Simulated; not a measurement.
# La2Co2O3Se2, PBE +U: a self-consistent calculation at fixed positions

Program: an electronic-structure code (development build), plane waves with its own PAW datasets. The cell matches entry 4103720 of the Crystallography Open Database, at 0.975 times its volume per atom.

## Input

Lengths are in Å, energies in eV and positions fractional. Keys for the starting density, mixing and convergence are left out.

```yaml
crystal:
  lattice:
    - [-2.01358879, 2.01358879, 9.11568211]
    - [2.01358879, -2.01358879, 9.11568211]
    - [2.01358879, 2.01358879, -9.11568211]
  atoms:
    - { symbol: La, position: [0.68344, 0.68344, 0.0] }
    - { symbol: La, position: [0.31656, 0.31656, 0.0] }
    - { symbol: Co, position: [0.0, 0.5, 0.5], spin: 3.0 }
    - { symbol: Co, position: [0.5, 0.0, 0.5], spin: -3.0 }
    - { symbol: O, position: [0.25, 0.75, 0.5] }
    - { symbol: O, position: [0.75, 0.25, 0.5] }
    - { symbol: O, position: [0.5, 0.5, 0.0] }
    - { symbol: Se, position: [0.09516, 0.09516, 0.0] }
    - { symbol: Se, position: [0.90484, 0.90484, 0.0] }
kpoints:
  mp_grid: { grid: [5, 5, 6], shift: [0.5, 0.5, 0.5] }
magnetization:
  spin_polarized: true
scf:
  occupations: { method: fermi_dirac }
  lower_state_search: "off"
hamiltonian:
  pseudopotentials: { kind: paw }
  xc: pbe
  hubbard:
    projectors: all-electron-ortho-atomic
    sites: [{ species: Co, l: d, u_eff: 4.45 }]
basis:
  ecutwfc: 420
```

## Result

- Free energy: -35399.5803 eV per cell, -3933.2867 eV per atom (its zero depends on the PAW datasets)
- Energy extrapolated to zero smearing: -35399.5802 eV per cell
- Valence electrons: 106
- k-points at the start of the run: 75
- Spin: collinear
- Total spin moment of the cell: about 0.0 μB

Electrons near each atom are the smooth valence density's integral over a sphere (radii in Å: La 1.40, Co 1.39, O 0.95, Se 1.40). The spheres may overlap, only waves up to 11 Å⁻¹ are summed, and the values aren't ionic charges. The spin moments are the program's own, from other spheres that don't overlap.

| Atom | Electrons | Spin moment, μB |
|---|---|---|
| La 1 | 8.30 | 0.00 |
| La 2 | 8.30 | 0.00 |
| Co 3 | 16.38 | 2.42 |
| Co 4 | 16.38 | -2.42 |
| O 5 | 5.73 | 0.00 |
| O 6 | 5.73 | 0.00 |
| O 7 | 5.74 | 0.00 |
| Se 8 | 15.17 | 0.00 |
| Se 9 | 15.17 | 0.00 |

Long-wave Fourier components of the smooth valence density, as its integral over the cell times exp(-iG·r), in electrons:

| h k l | d, Å | Re | Im |
|---|---|---|---|
| 1 1 -1 | 9.116 | 24.9 | 0.00 |
| 2 2 -2 | 4.558 | 24.4 | 0.00 |
| 0 1 0 | 3.932 | 11.1 | 0.00 |
| 0 1 -1 | 3.932 | 11.1 | 0.00 |
| 1 0 0 | 3.932 | 11.1 | 0.00 |
| 1 0 -1 | 3.932 | 11.1 | 0.00 |
| 1 2 -2 | 3.357 | -0.79 | 0.00 |
| 1 2 -1 | 3.357 | -0.79 | 0.00 |
| 2 1 -2 | 3.357 | -0.79 | 0.00 |
| 2 1 -1 | 3.357 | -0.79 | 0.00 |
| 3 3 -3 | 3.039 | 7.22 | 0.00 |
| 0 0 1 | 2.848 | -0.23 | 0.00 |
| 1 -1 0 | 2.848 | -0.23 | 0.00 |
| 0 2 -1 | 2.718 | -7.99 | 0.00 |

This state isn't known to be the ground state.
